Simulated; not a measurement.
# Na2Au4, a composed functional: a self-consistent calculation at fixed positions

Program: an electronic-structure code (development build), plane waves with its own PAW datasets. The cell is strained, with displaced atoms. It was generated, and needn't be a real material.

## Input

Lengths are in Å, energies in eV and positions fractional. Keys for the starting density, mixing and convergence are left out.

```yaml
crystal:
  lattice:
    - [0.034958, 3.938172, 3.926368]
    - [3.954024, -0.010515, 3.971841]
    - [3.967096, 3.996717, -0.023588]
  atoms:
    - { symbol: Na, position: [0.011744, 0.015958, 0.981824] }
    - { symbol: Na, position: [0.223374, 0.258347, 0.249011] }
    - { symbol: Au, position: [0.665484, 0.634904, 0.566356] }
    - { symbol: Au, position: [0.100184, 0.637856, 0.603086] }
    - { symbol: Au, position: [0.669106, 0.575194, 0.040368] }
    - { symbol: Au, position: [0.706513, 0.088584, 0.616098] }
kpoints:
  mp_grid: { grid: [4, 4, 4], shift: [0.0, 0.5, 0.0] }
magnetization:
  spin_polarized: false
scf:
  occupations: { method: fermi_dirac }
  lower_state_search: "off"
hamiltonian:
  pseudopotentials: { kind: paw }
  xc: { exchange: { pbe: 0.24, b88: 0.76 }, correlation: lda }
basis:
  ecutwfc: 420
```

## Result

- Free energy: -56093.6974 eV per cell, -9348.9496 eV per atom (its zero depends on the PAW datasets)
- Energy extrapolated to zero smearing: -56093.6772 eV per cell
- Valence electrons: 94
- k-points at the start of the run: 32
- Spin: not polarised

Electrons near each atom are the smooth valence density's integral over a sphere (radii in Å: Na 1.40, Au 1.40). The spheres may overlap, only waves up to 11 Å⁻¹ are summed, and the values aren't ionic charges.

| Atom | Electrons |
|---|---|
| Na 1 | 8.31 |
| Na 2 | 8.29 |
| Au 3 | 17.99 |
| Au 4 | 18.18 |
| Au 5 | 18.04 |
| Au 6 | 18.05 |

Long-wave Fourier components of the smooth valence density, as its integral over the cell times exp(-iG·r), in electrons:

| h k l | d, Å | Re | Im |
|---|---|---|---|
| 0 0 1 | 4.608 | -15.2 | 15.0 |
| 0 1 0 | 4.587 | -13.5 | 13.6 |
| 1 1 1 | 4.572 | -7.64 | -17.4 |
| 1 0 0 | 4.518 | 1.92 | 24.1 |
| 1 0 1 | 3.972 | -12.3 | -0.48 |
| 1 1 0 | 3.960 | -1.00 | -2.01 |
| 0 1 1 | 3.943 | -9.52 | -4.20 |
| 0 1 -1 | 2.829 | 11.9 | -8.32 |
| 1 1 2 | 2.816 | 19.0 | -11.4 |
| 1 2 1 | 2.802 | 8.62 | 9.45 |
| 1 0 -1 | 2.786 | 12.2 | -4.68 |
| 1 -1 0 | 2.781 | 13.7 | -1.72 |
| 2 1 1 | 2.780 | 10.1 | -5.00 |
| 1 0 2 | 2.411 | 13.1 | 19.8 |

This state isn't known to be the ground state.
